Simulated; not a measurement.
# Bi2Br6Cs2, a composed functional: a self-consistent calculation at fixed positions

Program: an electronic-structure code (development build), plane waves with its own PAW datasets. The cell is a known structure type with other elements put in, at an estimated volume. It was generated, and needn't be a real material.

## Input

Lengths are in Å, energies in eV and positions fractional. Keys for the starting density, mixing and convergence are left out.

```yaml
crystal:
  lattice:
    - [0.0, 8.012211, 0.0]
    - [8.012211, 0.0, 0.0]
    - [4.006106, 4.006106, -5.838313]
  atoms:
    - { symbol: Bi, position: [0.0, 0.0, 0.0] }
    - { symbol: Bi, position: [0.5, 0.5, 0.0] }
    - { symbol: Br, position: [0.222, 0.222, 0.0] }
    - { symbol: Br, position: [0.222, 0.778, 0.0] }
    - { symbol: Br, position: [0.778, 0.778, 0.0] }
    - { symbol: Br, position: [0.778, 0.222, 0.0] }
    - { symbol: Br, position: [0.7122, 0.7122, 0.5756] }
    - { symbol: Br, position: [0.2878, 0.2878, 0.4244] }
    - { symbol: Cs, position: [0.75, 0.25, 0.5] }
    - { symbol: Cs, position: [0.25, 0.75, 0.5] }
kpoints:
  mp_grid: { grid: [3, 3, 3], shift: [0.0, 0.0, 0.5] }
magnetization:
  spin_polarized: false
scf:
  occupations: { method: fermi_dirac, width: 0.0659 }
  lower_state_search: "off"
hamiltonian:
  pseudopotentials: { kind: paw }
  xc: { exchange: { rpbe: 0.39, pbe: 0.61 }, correlation: lda }
basis:
  ecutwfc: 420
```

## Result

- Free energy: -53435.9389 eV per cell, -5343.5939 eV per atom (its zero depends on the PAW datasets)
- Energy extrapolated to zero smearing: -53435.9199 eV per cell
- Valence electrons: 90
- k-points at the start of the run: 6
- Spin: not polarised

Electrons near each atom are the smooth valence density's integral over a sphere (radii in Å: Bi 1.40, Br 1.40, Cs 1.40). The spheres may overlap, only waves up to 11 Å⁻¹ are summed, and the values aren't ionic charges.

| Atom | Electrons |
|---|---|
| Bi 1 | 13.07 |
| Bi 2 | 12.93 |
| Br 3 | 6.22 |
| Br 4 | 6.22 |
| Br 5 | 6.22 |
| Br 6 | 6.22 |
| Br 7 | 6.23 |
| Br 8 | 6.23 |
| Cs 9 | 6.68 |
| Cs 10 | 6.68 |

Long-wave Fourier components of the smooth valence density, as its integral over the cell times exp(-iG·r), in electrons:

| h k l | d, Å | Re | Im |
|---|---|---|---|
| 0 1 0 | 6.606 | 1.33 | 0.00 |
| 0 1 1 | 6.606 | 1.33 | 0.00 |
| 1 0 0 | 6.606 | 1.33 | 0.00 |
| 1 0 1 | 6.606 | 1.33 | 0.00 |
| 0 0 1 | 5.838 | 24.2 | 0.00 |
| 1 -1 0 | 5.665 | 23.5 | 0.00 |
| 1 1 1 | 5.665 | 23.5 | 0.00 |
| 1 1 0 | 4.066 | 22.5 | 0.00 |
| 1 1 2 | 4.066 | 22.5 | 0.00 |
| 1 -1 1 | 4.066 | 22.5 | 0.00 |
| 1 -1 -1 | 4.066 | 22.5 | 0.00 |
| 0 2 1 | 4.006 | 21.9 | 0.00 |
| 2 0 1 | 4.006 | 21.9 | 0.00 |
| 0 1 2 | 3.501 | 7.38 | 0.00 |

This state isn't known to be the ground state.
